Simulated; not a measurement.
# Ni3Au, HSE06: a self-consistent calculation at fixed positions

Program: an electronic-structure code (development build), plane waves with its own PAW datasets. The cell is a known structure type with other elements put in, then strained and with its atoms displaced. It was generated, and needn't be a real material.

## Input

Lengths are in Å, energies in eV and positions fractional. Keys for the starting density, mixing and convergence are left out.

```yaml
crystal:
  lattice:
    - [3.972997, -0.030333, 0.030983]
    - [-0.030333, 3.986948, -0.06274]
    - [0.030983, -0.06274, 3.938896]
  atoms:
    - { symbol: Ni, position: [0.001869, 0.503661, 0.508082] }
    - { symbol: Ni, position: [0.513442, 0.007418, 0.487734] }
    - { symbol: Ni, position: [0.504553, 0.484587, 0.995905] }
    - { symbol: Au, position: [0.990243, 0.002657, 0.999205] }
kpoints:
  mp_grid: { grid: [3, 3, 3], shift: [0, 0, 0] }
magnetization:
  spin_polarized: false
scf:
  occupations: { method: fermi_dirac }
hamiltonian:
  pseudopotentials: { kind: paw }
  xc: hse06
basis:
  ecutwfc: 420
```

## Result

The hybrid ran on the mesh above. Its free energy and density were then corrected to a 5×5×5 mesh, by adding the change that a PBE run showed between the two meshes.

- Free energy: -30662.7928 eV per cell, -7665.6982 eV per atom (its zero depends on the PAW datasets)
- Valence electrons: 73
- k-points at the start of the run: 14
- Spin: not polarised

Electrons near each atom are the smooth valence density's integral over a sphere (radii in Å: Ni 1.38, Au 1.40). The spheres may overlap, only waves up to 11 Å⁻¹ are summed, and the values aren't ionic charges.

| Atom | Electrons |
|---|---|
| Ni 1 | 17.24 |
| Ni 2 | 17.25 |
| Ni 3 | 17.25 |
| Au 4 | 17.78 |

Long-wave Fourier components of the smooth valence density, as its integral over the cell times exp(-iG·r), in electrons:

| h k l | d, Å | Re | Im |
|---|---|---|---|
| 0 1 0 | 3.985 | -0.87 | -2.08 |
| 1 0 0 | 3.972 | -0.90 | 2.42 |
| 0 0 1 | 3.937 | -0.90 | 0.06 |
| 0 1 -1 | 2.846 | -2.03 | 0.83 |
| 1 -1 0 | 2.834 | -2.30 | -0.45 |
| 1 0 1 | 2.818 | -2.15 | 1.50 |
| 1 1 0 | 2.793 | -2.11 | 3.57 |
| 1 0 -1 | 2.775 | -2.42 | -1.30 |
| 0 1 1 | 2.758 | -2.17 | -3.09 |
| 1 -1 1 | 2.338 | 44.3 | -0.44 |
| 1 1 -1 | 2.290 | 43.4 | -1.38 |
| 1 1 1 | 2.266 | 43.1 | -0.10 |
| 1 -1 -1 | 2.265 | 43.0 | -1.72 |
| 0 2 0 | 1.993 | 38.3 | 0.33 |

This state isn't known to be the ground state.
